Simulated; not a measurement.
# ErB2Co3, a composed functional: a self-consistent calculation at fixed positions

Program: an electronic-structure code (development build), plane waves with its own PAW datasets. The cell is a known structure type with other elements put in, at an estimated volume. It was generated, and needn't be a real material.

## Input

Lengths are in Å, energies in eV and positions fractional. Keys for the starting density, mixing and convergence are left out.

```yaml
crystal:
  lattice:
    - [5.23623764, 0.0, 0.0]
    - [-2.61811882, 4.53471972, 0.0]
    - [0.0, 0.0, 2.83401669]
  atoms:
    - { symbol: Er, position: [0.0, 0.0, 0.0] }
    - { symbol: B, position: [0.3333, 0.6667, 0.0] }
    - { symbol: B, position: [0.6666, 0.3333, 0.0] }
    - { symbol: Co, position: [0.5, 0.0, 0.5] }
    - { symbol: Co, position: [0.5, 0.5, 0.5] }
    - { symbol: Co, position: [0.0, 0.5, 0.5] }
kpoints:
  mp_grid: { grid: [4, 4, 6], shift: [0.0, 0.0, 0.5] }
magnetization:
  spin_polarized: false
scf:
  occupations: { method: gaussian, width: 0.1745 }
  lower_state_search: "off"
hamiltonian:
  pseudopotentials: { kind: paw }
  xc:
    exchange: { pbe: { weight: 1.0, kappa: 0.809, mu: 0.2372 } }
    correlation: pbesol
basis:
  ecutwfc: 420
```

## Result

- Free energy: -27851.5195 eV per cell, -4641.9199 eV per atom (its zero depends on the PAW datasets)
- Energy extrapolated to zero smearing: -27851.3397 eV per cell
- Valence electrons: 79
- k-points at the start of the run: 21
- Spin: not polarised

Electrons near each atom are the smooth valence density's integral over a sphere (radii in Å: Er 1.40, B 1.15, Co 1.39). The spheres may overlap, only waves up to 11 Å⁻¹ are summed, and the values aren't ionic charges.

| Atom | Electrons |
|---|---|
| Er 1 | 20.20 |
| B 2 | 3.04 |
| B 3 | 3.04 |
| Co 4 | 17.29 |
| Co 5 | 17.29 |
| Co 6 | 17.29 |

Long-wave Fourier components of the smooth valence density, as its integral over the cell times exp(-iG·r), in electrons:

| h k l | d, Å | Re | Im |
|---|---|---|---|
| 0 1 0 | 4.535 | 1.00 | 0.00 |
| 1 0 0 | 4.535 | 1.00 | 0.00 |
| 1 -1 0 | 4.535 | 1.00 | 0.00 |
| 0 0 1 | 2.834 | -20.2 | 0.00 |
| 1 1 0 | 2.618 | 3.57 | 0.00 |
| 1 -2 0 | 2.618 | 3.57 | 0.00 |
| 2 -1 0 | 2.618 | 3.57 | 0.00 |
| 0 1 1 | 2.403 | 22.5 | 0.00 |
| 0 1 -1 | 2.403 | 22.5 | 0.00 |
| 1 0 1 | 2.403 | 22.5 | 0.00 |
| 1 0 -1 | 2.403 | 22.5 | 0.00 |
| 1 -1 1 | 2.403 | 22.5 | 0.00 |
| 1 -1 -1 | 2.403 | 22.5 | 0.00 |
| 0 2 0 | 2.267 | 42.5 | 0.00 |

This state isn't known to be the ground state.
